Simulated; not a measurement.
# LaB3Ir, PBE: a self-consistent calculation at fixed positions

Program: an electronic-structure code (development build), plane waves with its own PAW datasets. The cell is a known structure type with other elements put in, at an estimated volume. It was generated, and needn't be a real material.

## Input

Lengths are in Å, energies in eV and positions fractional. Keys for the starting density, mixing and convergence are left out.

```yaml
crystal:
  lattice:
    - [0.0, 3.832888, 0.0]
    - [3.832888, 0.0, 0.0]
    - [1.916444, 1.916444, -4.40361]
  atoms:
    - { symbol: La, position: [0.0, 0.0, 0.0] }
    - { symbol: B, position: [0.7615, 0.2615, 0.477] }
    - { symbol: B, position: [0.2615, 0.7615, 0.477] }
    - { symbol: Ir, position: [0.6553, 0.6553, 0.6894] }
    - { symbol: B, position: [0.4112, 0.4112, 0.1776] }
kpoints:
  mp_grid: { grid: [5, 5, 4], shift: [0.0, 0.0, 0.5] }
magnetization:
  spin_polarized: false
scf:
  occupations: { method: fermi_dirac, width: 0.0804 }
  lower_state_search: "off"
hamiltonian:
  pseudopotentials: { kind: paw }
  xc: pbe
basis:
  ecutwfc: 420
```

## Result

- Free energy: -18652.7461 eV per cell, -3730.5492 eV per atom (its zero depends on the PAW datasets)
- Energy extrapolated to zero smearing: -18652.7211 eV per cell
- Valence electrons: 37
- k-points at the start of the run: 30
- Spin: not polarised

Electrons near each atom are the smooth valence density's integral over a sphere (radii in Å: La 1.40, B 1.15, Ir 1.40). The spheres may overlap, only waves up to 11 Å⁻¹ are summed, and the values aren't ionic charges.

| Atom | Electrons |
|---|---|
| La 1 | 8.46 |
| B 2 | 2.78 |
| B 3 | 2.78 |
| Ir 4 | 16.57 |
| B 5 | 2.64 |

Long-wave Fourier components of the smooth valence density, as its integral over the cell times exp(-iG·r), in electrons:

| h k l | d, Å | Re | Im |
|---|---|---|---|
| 0 0 1 | 4.404 | -1.30 | 9.67 |
| 0 1 0 | 3.514 | -2.65 | 8.59 |
| 0 1 1 | 3.514 | -2.65 | -8.60 |
| 1 0 0 | 3.514 | -2.65 | 8.59 |
| 1 0 1 | 3.514 | -2.65 | -8.60 |
| 1 1 1 | 2.710 | 11.0 | 0.00 |
| 1 -1 0 | 2.710 | 11.0 | 0.00 |
| 0 1 2 | 2.331 | 9.50 | -0.72 |
| 0 1 -1 | 2.331 | 9.50 | 0.72 |
| 1 0 2 | 2.331 | 9.50 | -0.72 |
| 1 0 -1 | 2.331 | 9.50 | 0.72 |
| 1 1 0 | 2.308 | 1.41 | -6.21 |
| 1 1 2 | 2.308 | 1.41 | 6.21 |
| 1 -1 1 | 2.308 | 1.41 | 6.21 |

This state isn't known to be the ground state.
